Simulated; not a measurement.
# Ni6P6Tb3, r2SCAN: a self-consistent calculation at fixed positions

Program: an electronic-structure code (development build), plane waves with its own PAW datasets. The cell is a known structure type with other elements put in, at an estimated volume. It was generated, and needn't be a real material.

## Input

Lengths are in Å, energies in eV and positions fractional. Keys for the starting density, mixing and convergence are left out.

```yaml
crystal:
  lattice:
    - [6.425139, 0.0, 0.0]
    - [-3.212569, 5.564335, 0.0]
    - [0.0, 0.0, 6.834365]
  atoms:
    - { symbol: Ni, position: [0.135, 0.0, 0.1667] }
    - { symbol: Ni, position: [0.0, 0.135, 0.83337] }
    - { symbol: Ni, position: [0.865, 0.865, 0.50003] }
    - { symbol: Ni, position: [0.5198, 0.0, 0.6667] }
    - { symbol: Ni, position: [0.0, 0.5198, 0.33337] }
    - { symbol: Ni, position: [0.4802, 0.4802, 3.0e-05] }
    - { symbol: P, position: [0.2279, 0.8875, 0.4581] }
    - { symbol: P, position: [0.1125, 0.3404, 0.12477] }
    - { symbol: P, position: [0.6596, 0.7721, 0.79143] }
    - { symbol: P, position: [0.8875, 0.2279, 0.5419] }
    - { symbol: P, position: [0.3404, 0.1125, 0.87523] }
    - { symbol: P, position: [0.7721, 0.6596, 0.20857] }
    - { symbol: Tb, position: [0.6034, 0.0, 0.1667] }
    - { symbol: Tb, position: [0.0, 0.6034, 0.83337] }
    - { symbol: Tb, position: [0.3966, 0.3966, 0.50003] }
kpoints:
  mp_grid: { grid: [3, 3, 3], shift: [0.0, 0.0, 0.5] }
magnetization:
  spin_polarized: false
scf:
  occupations: { method: fermi_dirac }
  lower_state_search: standard
hamiltonian:
  pseudopotentials: { kind: paw }
  xc: r2scan
basis:
  ecutwfc: 500
```

## Result

- Free energy: -69494.7701 eV per cell, -4632.9847 eV per atom (its zero depends on the PAW datasets)
- Energy extrapolated to zero smearing: -69494.4780 eV per cell
- Valence electrons: 195
- k-points at the start of the run: 8
- Spin: not polarised

Electrons near each atom are the smooth valence density's integral over a sphere (radii in Å: Ni 1.38, P 1.39, Tb 1.40). The spheres may overlap, only waves up to 11 Å⁻¹ are summed, and the values aren't ionic charges.

| Atom | Electrons |
|---|---|
| Ni 1 | 18.03 |
| Ni 2 | 18.03 |
| Ni 3 | 18.03 |
| Ni 4 | 18.22 |
| Ni 5 | 18.22 |
| Ni 6 | 18.22 |
| P 7 | 4.96 |
| P 8 | 4.97 |
| P 9 | 4.97 |
| P 10 | 4.97 |
| P 11 | 4.97 |
| P 12 | 4.97 |
| Tb 13 | 16.80 |
| Tb 14 | 16.80 |
| Tb 15 | 16.80 |

Long-wave Fourier components of the smooth valence density, as the integral over the cell of the density times exp(-iG·r), in electrons:

| h k l | d, Å | Re | Im |
|---|---|---|---|
| 0 1 0 | 5.564 | 15.3 | 0.00 |
| 1 0 0 | 5.564 | 15.3 | 0.00 |
| 1 -1 0 | 5.564 | 15.3 | 0.00 |
| 1 0 1 | 4.315 | -7.08 | -12.3 |
| 1 0 -1 | 4.315 | 2.27 | -3.92 |
| 0 1 1 | 4.315 | 2.26 | -3.92 |
| 0 1 -1 | 4.315 | -7.08 | -12.3 |
| 1 -1 1 | 4.315 | -4.53 | 0.00 |
| 1 -1 -1 | 4.315 | 14.2 | 0.00 |
| 1 1 0 | 3.213 | -18.2 | 20.5 |
| 2 -1 0 | 3.213 | -18.2 | -20.5 |
| 1 -2 0 | 3.213 | -18.2 | 20.5 |
| 0 1 2 | 2.912 | -24.4 | -42.2 |
| 0 1 -2 | 2.912 | -23.5 | 40.6 |

This state isn't known to be the ground state. Spin polarisation was switched off, and a magnetic state may lie much lower.
